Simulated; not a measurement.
# YTiO3, HSE06: a self-consistent calculation at fixed positions

Program: an electronic-structure code (development build), plane waves with its own PAW datasets. The cell is a known structure type with other elements put in, at an estimated volume. It was generated, and needn't be a real material.

## Input

Lengths are in Å, energies in eV and positions fractional. Keys for the starting density, mixing and convergence are left out.

```yaml
crystal:
  lattice:
    - [3.77238542, 0.0, 0.0]
    - [0.0, 3.77238542, 0.0]
    - [0.0, 0.0, 3.77238542]
  atoms:
    - { symbol: "Y", position: [0.5, 0.5, 0.5] }
    - { symbol: Ti, position: [0.0, 0.0, 0.0], spin: 1.0 }
    - { symbol: O, position: [0.5, 0.0, 0.0] }
    - { symbol: O, position: [0.0, 0.5, 0.0] }
    - { symbol: O, position: [0.0, 0.0, 0.5] }
kpoints:
  mp_grid: { grid: [5, 5, 5], shift: [0, 0, 0] }
magnetization:
  spin_polarized: true
scf:
  occupations: { method: cold, width: 0.0533 }
hamiltonian:
  pseudopotentials: { kind: paw }
  xc: hse06
basis:
  ecutwfc: 420
```

## Result

- Free energy: -8059.2113 eV per cell, -1611.8423 eV per atom (its zero depends on the PAW datasets)
- Energy extrapolated to zero smearing: -8059.2112 eV per cell
- Valence electrons: 41
- k-points at the start of the run: 10
- Spin: collinear
- Total spin moment of the cell: about -0.8 μB

Electrons near each atom are the smooth valence density's integral over a sphere (radii in Å: Y 1.40, Ti 1.40, O 0.95). The spheres may overlap, only waves up to 11 Å⁻¹ are summed, and the values aren't ionic charges. The spin moments are the program's own, from other spheres that don't overlap.

| Atom | Electrons | Spin moment, μB |
|---|---|---|
| Y 1 | 8.68 | -0.12 |
| Ti 2 | 12.94 | -0.37 |
| O 3 | 5.86 | 0.01 |
| O 4 | 5.86 | 0.01 |
| O 5 | 5.86 | 0.01 |

Long-wave Fourier components of the smooth valence density, as the integral over the cell of the density times exp(-iG·r), in electrons:

| h k l | d, Å | Re | Im |
|---|---|---|---|
| 0 0 1 | 3.772 | 7.08 | 0.00 |
| 0 1 0 | 3.772 | 7.08 | 0.00 |
| 1 0 0 | 3.772 | 7.08 | 0.00 |
| 0 1 1 | 2.667 | 6.89 | 0.00 |
| 0 1 -1 | 2.667 | 6.89 | 0.00 |
| 1 0 1 | 2.667 | 6.89 | 0.00 |
| 1 0 -1 | 2.667 | 6.89 | 0.00 |
| 1 1 0 | 2.667 | 6.89 | 0.00 |
| 1 -1 0 | 2.667 | 6.89 | 0.00 |
| 1 1 1 | 2.178 | -8.27 | 0.00 |
| 1 1 -1 | 2.178 | -8.27 | 0.00 |
| 1 -1 1 | 2.178 | -8.27 | 0.00 |
| 1 -1 -1 | 2.178 | -8.27 | 0.00 |
| 0 0 2 | 1.886 | 15.3 | 0.00 |

This state isn't known to be the ground state. A hybrid can settle in a wrong state on a partly filled d or f shell, so these values are doubtful.
